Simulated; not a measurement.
# In2Yb2Se4, r2SCAN: a self-consistent calculation at fixed positions

Program: an electronic-structure code (development build), plane waves with its own PAW datasets. The cell is a known structure type with other elements put in, at an estimated volume. It was generated, and needn't be a real material.

## Input

Lengths are in Å, energies in eV and positions fractional. Keys for the starting density, mixing and convergence are left out.

```yaml
crystal:
  lattice:
    - [1.961105, 3.396731, 0.0]
    - [-1.961105, 3.396731, 0.0]
    - [0.0, 0.0, 15.587244]
  atoms:
    - { symbol: In, position: [0.3333, 0.3334, 0.25] }
    - { symbol: In, position: [0.6666, 0.6667, 0.75] }
    - { symbol: Yb, position: [0.0, 0.0, 0.0] }
    - { symbol: Yb, position: [0.0, 0.0, 0.5] }
    - { symbol: Se, position: [0.3333, 0.3334, 0.59251] }
    - { symbol: Se, position: [0.6666, 0.6667, 0.09251] }
    - { symbol: Se, position: [0.3333, 0.3334, 0.90749] }
    - { symbol: Se, position: [0.6667, 0.6667, 0.40749] }
kpoints:
  mp_grid: { grid: [5, 5, 2], shift: [0.0, 0.0, 0.5] }
magnetization:
  spin_polarized: false
scf:
  occupations: { method: fermi_dirac }
  lower_state_search: standard
hamiltonian:
  pseudopotentials: { kind: paw }
  xc: r2scan
basis:
  ecutwfc: 500
```

## Result

- Free energy: -60757.2363 eV per cell, -7594.6545 eV per atom (its zero depends on the PAW datasets)
- Energy extrapolated to zero smearing: -60757.0903 eV per cell
- Valence electrons: 138
- k-points at the start of the run: 25
- Spin: not polarised

Electrons near each atom are the smooth valence density's integral over a sphere (radii in Å: In 1.40, Yb 1.40, Se 1.40). The spheres may overlap, only waves up to 11 Å⁻¹ are summed, and the values aren't ionic charges.

| Atom | Electrons |
|---|---|
| In 1 | 11.22 |
| In 2 | 11.22 |
| Yb 3 | 22.24 |
| Yb 4 | 22.24 |
| Se 5 | 15.19 |
| Se 6 | 15.19 |
| Se 7 | 15.19 |
| Se 8 | 15.19 |

Long-wave Fourier components of the smooth valence density, as its integral over the cell times exp(-iG·r), in electrons:

| h k l | d, Å | Re | Im |
|---|---|---|---|
| 0 0 2 | 7.794 | 45.1 | 0.00 |
| 0 0 4 | 3.897 | 20.8 | 0.00 |
| 0 1 0 | 3.397 | 3.13 | 0.01 |
| 1 0 0 | 3.397 | 3.13 | -0.01 |
| 1 1 0 | 3.397 | 3.14 | 0.00 |
| 0 1 1 | 3.319 | 7.98 | 0.00 |
| 0 1 -1 | 3.319 | -7.98 | 0.00 |
| 1 0 1 | 3.319 | 7.98 | 0.00 |
| 1 0 -1 | 3.319 | -7.99 | 0.00 |
| 1 1 1 | 3.319 | -7.97 | 0.00 |
| 1 1 -1 | 3.319 | 7.99 | -0.01 |
| 0 1 2 | 3.114 | 32.4 | 0.00 |
| 0 1 -2 | 3.114 | 32.4 | 0.00 |
| 1 0 2 | 3.114 | 32.4 | 0.01 |

This state isn't known to be the ground state.
